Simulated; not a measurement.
# Tl3Lu, PBE: a self-consistent calculation at fixed positions

Program: an electronic-structure code (development build), plane waves with its own PAW datasets. The cell matches entry 1538927 of the Crystallography Open Database, at 1.041 times its volume per atom.

## Input

Lengths are in Å, energies in eV and positions fractional. Keys for the starting density, mixing and convergence are left out.

```yaml
crystal:
  lattice:
    - [4.715253, 0.0, 0.0]
    - [0.0, 4.715253, 0.0]
    - [0.0, 0.0, 4.715253]
  atoms:
    - { symbol: Tl, position: [0.0, 0.5, 0.5] }
    - { symbol: Tl, position: [0.5, 0.0, 0.5] }
    - { symbol: Tl, position: [0.5, 0.5, 0.0] }
    - { symbol: Lu, position: [0.0, 0.0, 0.0] }
kpoints:
  mp_grid: { grid: [4, 4, 4], shift: [0.0, 0.0, 0.0] }
magnetization:
  spin_polarized: false
scf:
  occupations: { method: fermi_dirac }
  lower_state_search: "off"
hamiltonian:
  pseudopotentials: { kind: paw }
  xc: pbe
basis:
  ecutwfc: 420
```

## Result

- Free energy: -49065.4619 eV per cell, -12266.3655 eV per atom (its zero depends on the PAW datasets)
- Energy extrapolated to zero smearing: -49065.4335 eV per cell
- Valence electrons: 64
- k-points at the start of the run: 10
- Spin: not polarised

Electrons near each atom are the smooth valence density's integral over a sphere (radii in Å: Tl 1.40, Lu 1.40). The spheres may overlap, only waves up to 11 Å⁻¹ are summed, and the values aren't ionic charges.

| Atom | Electrons |
|---|---|
| Tl 1 | 11.35 |
| Tl 2 | 11.35 |
| Tl 3 | 11.35 |
| Lu 4 | 22.76 |

Long-wave Fourier components of the smooth valence density, as its integral over the cell times exp(-iG·r), in electrons:

| h k l | d, Å | Re | Im |
|---|---|---|---|
| 0 0 1 | 4.715 | 11.1 | 0.00 |
| 0 1 0 | 4.715 | 11.1 | 0.00 |
| 1 0 0 | 4.715 | 11.1 | 0.00 |
| 0 1 1 | 3.334 | 10.4 | 0.00 |
| 0 1 -1 | 3.334 | 10.4 | 0.00 |
| 1 0 1 | 3.334 | 10.4 | 0.00 |
| 1 0 -1 | 3.334 | 10.4 | 0.00 |
| 1 1 0 | 3.334 | 10.4 | 0.00 |
| 1 -1 0 | 3.334 | 10.4 | 0.00 |
| 1 1 1 | 2.722 | 34.6 | 0.00 |
| 1 1 -1 | 2.722 | 34.6 | 0.00 |
| 1 -1 1 | 2.722 | 34.6 | 0.00 |
| 1 -1 -1 | 2.722 | 34.6 | 0.00 |
| 0 0 2 | 2.358 | 29.6 | 0.00 |

This state isn't known to be the ground state.
